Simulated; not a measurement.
# YS2, r2SCAN: a self-consistent calculation at fixed positions

Program: an electronic-structure code (development build), plane waves with its own PAW datasets. The system is an isolated atom, molecule or cluster in a periodic box.

## Input

Lengths are in Å, energies in eV and positions fractional. Keys for the starting density, mixing and convergence are left out.

```yaml
crystal:
  lattice:
    - [13.696192, 0.0, 0.0]
    - [0.0, 13.696192, 0.0]
    - [0.0, 0.0, 13.696192]
  atoms:
    - { symbol: "Y", position: [0.5, 0.5, 0.5] }
    - { symbol: S, position: [0.5, 0.5, 0.69506584] }
    - { symbol: S, position: [0.5, 0.5, 0.30493416] }
kpoints:
  mp_grid: { grid: [1, 1, 1], shift: [0.0, 0.0, 0.0] }
magnetization:
  spin_polarized: true
scf:
  occupations: { method: fermi_dirac, width: 0.0237 }
hamiltonian:
  pseudopotentials: { kind: paw }
  xc: r2scan
basis:
  ecutwfc: 500
```

## Result

- Free energy: -5669.5486 eV per cell, -1889.8495 eV per atom (its zero depends on the PAW datasets)
- Energy extrapolated to zero smearing: -5669.5486 eV per cell
- Valence electrons: 23
- k-points at the start of the run: 1 (the crystal's symmetry wasn't imposed)
- Spin: collinear
- Total spin moment of the cell: about 1.0 μB

Electrons near each atom are the smooth valence density's integral over a sphere (radii in Å: Y 1.40, S 1.32). The spheres may overlap, only waves up to 11 Å⁻¹ are summed, and the values aren't ionic charges. The spin moments are the program's own, from other spheres that don't overlap.

| Atom | Electrons | Spin moment, μB |
|---|---|---|
| Y 1 | 8.66 | -0.09 |
| S 2 | 5.06 | 0.40 |
| S 3 | 5.06 | 0.40 |

Long-wave Fourier components of the smooth valence density, as its integral over the cell times exp(-iG·r), in electrons:

| h k l | d, Å | Re | Im |
|---|---|---|---|
| 0 0 1 | 13.696 | -13.8 | 0.00 |
| 0 1 0 | 13.696 | -22.1 | 0.00 |
| 1 0 0 | 13.696 | -22.1 | 0.00 |
| 0 1 1 | 9.685 | 13.3 | 0.00 |
| 0 1 -1 | 9.685 | 13.3 | 0.00 |
| 1 0 1 | 9.685 | 13.3 | 0.00 |
| 1 0 -1 | 9.685 | 13.3 | 0.00 |
| 1 1 0 | 9.685 | 21.1 | 0.00 |
| 1 -1 0 | 9.685 | 21.3 | 0.00 |
| 1 1 1 | 7.907 | -12.8 | 0.00 |
| 1 1 -1 | 7.907 | -12.8 | 0.00 |
| 1 -1 1 | 7.907 | -12.9 | 0.00 |
| 1 -1 -1 | 7.907 | -12.9 | 0.00 |
| 0 0 2 | 6.848 | -0.02 | 0.00 |

This state isn't known to be the ground state.
